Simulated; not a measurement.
# Y2Ge2Pt2, a composed functional: a self-consistent calculation at fixed positions

Program: an electronic-structure code (development build), plane waves with its own PAW datasets. The cell is a known structure type with other elements put in, then strained and with its atoms displaced. It was generated, and needn't be a real material.

## Input

Lengths are in Å, energies in eV and positions fractional. Keys for the starting density, mixing and convergence are left out.

```yaml
crystal:
  lattice:
    - [4.231802, 0.108484, 0.06856]
    - [1.976091, -5.140298, 0.042953]
    - [-0.097576, 0.009578, -5.624457]
  atoms:
    - { symbol: "Y", position: [0.278916, 0.394055, 0.735767] }
    - { symbol: "Y", position: [0.653299, 0.635657, 0.265711] }
    - { symbol: Ge, position: [0.556413, 0.777505, 0.778214] }
    - { symbol: Ge, position: [0.451997, 0.164334, 0.302327] }
    - { symbol: Pt, position: [0.961475, 0.008351, 0.996221] }
    - { symbol: Pt, position: [0.970119, 0.024848, 0.51278] }
kpoints:
  mp_grid: { grid: [3, 2, 2], shift: [0, 0, 0] }
magnetization:
  spin_polarized: false
scf:
  occupations: { method: fermi_dirac }
hamiltonian:
  pseudopotentials: { kind: paw }
  xc: { exchange: pbesol, correlation: pbesol, exx: { coeff: 0.088 } }
basis:
  ecutwfc: 420
```

## Result

The hybrid ran on the mesh above. Its free energy and density were then corrected to a 5×4×3 mesh, by adding the change that a PBEsol run showed between the two meshes.

- Free energy: -40917.5611 eV per cell, -6819.5935 eV per atom (its zero depends on the PAW datasets)
- Valence electrons: 86
- k-points at the start of the run: 8
- Spin: not polarised

Electrons near each atom are the smooth valence density's integral over a sphere (radii in Å: Y 1.40, Ge 1.40, Pt 1.40). The spheres may overlap, only waves up to 11 Å⁻¹ are summed, and the values aren't ionic charges.

| Atom | Electrons |
|---|---|
| Y 1 | 8.88 |
| Y 2 | 8.87 |
| Ge 3 | 13.03 |
| Ge 4 | 13.23 |
| Pt 5 | 16.92 |
| Pt 6 | 17.06 |

Long-wave Fourier components of the smooth valence density, as the integral over the cell of the density times exp(-iG·r), in electrons:

| h k l | d, Å | Re | Im |
|---|---|---|---|
| 0 0 1 | 5.622 | -3.37 | 2.08 |
| 0 1 0 | 5.189 | 26.4 | -0.49 |
| 1 0 0 | 3.987 | -0.11 | 5.18 |
| 1 1 0 | 3.844 | 7.71 | 0.15 |
| 0 1 -1 | 3.822 | 9.79 | 9.18 |
| 0 1 1 | 3.804 | -10.5 | 3.17 |
| 1 0 -1 | 3.300 | -1.92 | -0.97 |
| 1 1 -1 | 3.222 | -2.76 | -3.91 |
| 1 0 1 | 3.207 | 5.26 | 5.43 |
| 1 1 1 | 3.126 | 6.32 | 0.28 |
| 0 0 2 | 2.811 | -5.20 | 7.88 |
| 1 -1 0 | 2.749 | 26.6 | 8.96 |
| 1 2 0 | 2.610 | 34.8 | 3.35 |
| 0 2 0 | 2.595 | 5.79 | -8.68 |

This state isn't known to be the ground state.
